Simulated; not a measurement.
# CrP, LDA +U: a self-consistent calculation at fixed positions

Program: an electronic-structure code (development build), plane waves with its own PAW datasets. The cell is a known structure type with other elements put in, at an estimated volume. It was generated, and needn't be a real material.

## Input

Lengths are in Å, energies in eV and positions fractional. Keys for the starting density, mixing and convergence are left out.

```yaml
crystal:
  lattice:
    - [0.0, 2.71291899, 2.71291899]
    - [2.71291899, 0.0, 2.71291899]
    - [2.71291899, 2.71291899, 0.0]
  atoms:
    - { symbol: Cr, position: [0.0, 0.0, 0.0], spin: 3.0 }
    - { symbol: P, position: [0.25, 0.25, 0.25] }
kpoints:
  mp_grid: { grid: [6, 6, 6], shift: [0.0, 0.0, 0.0] }
magnetization:
  spin_polarized: true
scf:
  occupations: { method: fermi_dirac, width: 0.0116 }
hamiltonian:
  pseudopotentials: { kind: paw }
  xc: lda
  hubbard:
    projectors: all-electron-ortho-atomic
    sites: [{ species: Cr, l: d, u_eff: 1.53 }]
basis:
  ecutwfc: 420
```

## Result

- Free energy: -4047.2576 eV per cell, -2023.6288 eV per atom (its zero depends on the PAW datasets)
- Energy extrapolated to zero smearing: -4047.2573 eV per cell
- Valence electrons: 19
- k-points at the start of the run: 16
- Spin: collinear
- Total spin moment of the cell: about 3.0 μB

Electrons near each atom are the smooth valence density's integral over a sphere (radii in Å: Cr 1.40, P 1.39). The spheres may overlap, only waves up to 11 Å⁻¹ are summed, and the values aren't ionic charges. The spin moments are the program's own, from other spheres that don't overlap.

| Atom | Electrons | Spin moment, μB |
|---|---|---|
| Cr 1 | 13.39 | 2.85 |
| P 2 | 4.72 | -0.25 |

Eigenvalues of the Hubbard occupation matrices (spin up; spin down):

- Cr 1 3d: 0.77 0.77 0.77 0.92 0.92; 0.08 0.08 0.20 0.20 0.20

Long-wave Fourier components of the smooth valence density, as the integral over the cell of the density times exp(-iG·r), in electrons:

| h k l | d, Å | Re | Im |
|---|---|---|---|
| 0 0 1 | 3.133 | 9.60 | -1.98 |
| 0 1 0 | 3.133 | 9.60 | -1.98 |
| 1 0 0 | 3.133 | 9.60 | -1.98 |
| 1 1 1 | 3.133 | 9.60 | 1.98 |
| 0 1 1 | 2.713 | 7.35 | 0.00 |
| 1 0 1 | 2.713 | 7.35 | 0.00 |
| 1 1 0 | 2.713 | 7.35 | 0.00 |
| 0 1 -1 | 1.918 | 6.58 | 0.00 |
| 1 0 -1 | 1.918 | 6.58 | 0.00 |
| 1 1 2 | 1.918 | 6.58 | 0.00 |
| 1 -1 0 | 1.918 | 6.58 | 0.00 |
| 1 2 1 | 1.918 | 6.58 | 0.00 |
| 2 1 1 | 1.918 | 6.58 | 0.00 |
| 0 1 2 | 1.636 | 5.13 | -0.14 |

This state isn't known to be the ground state.
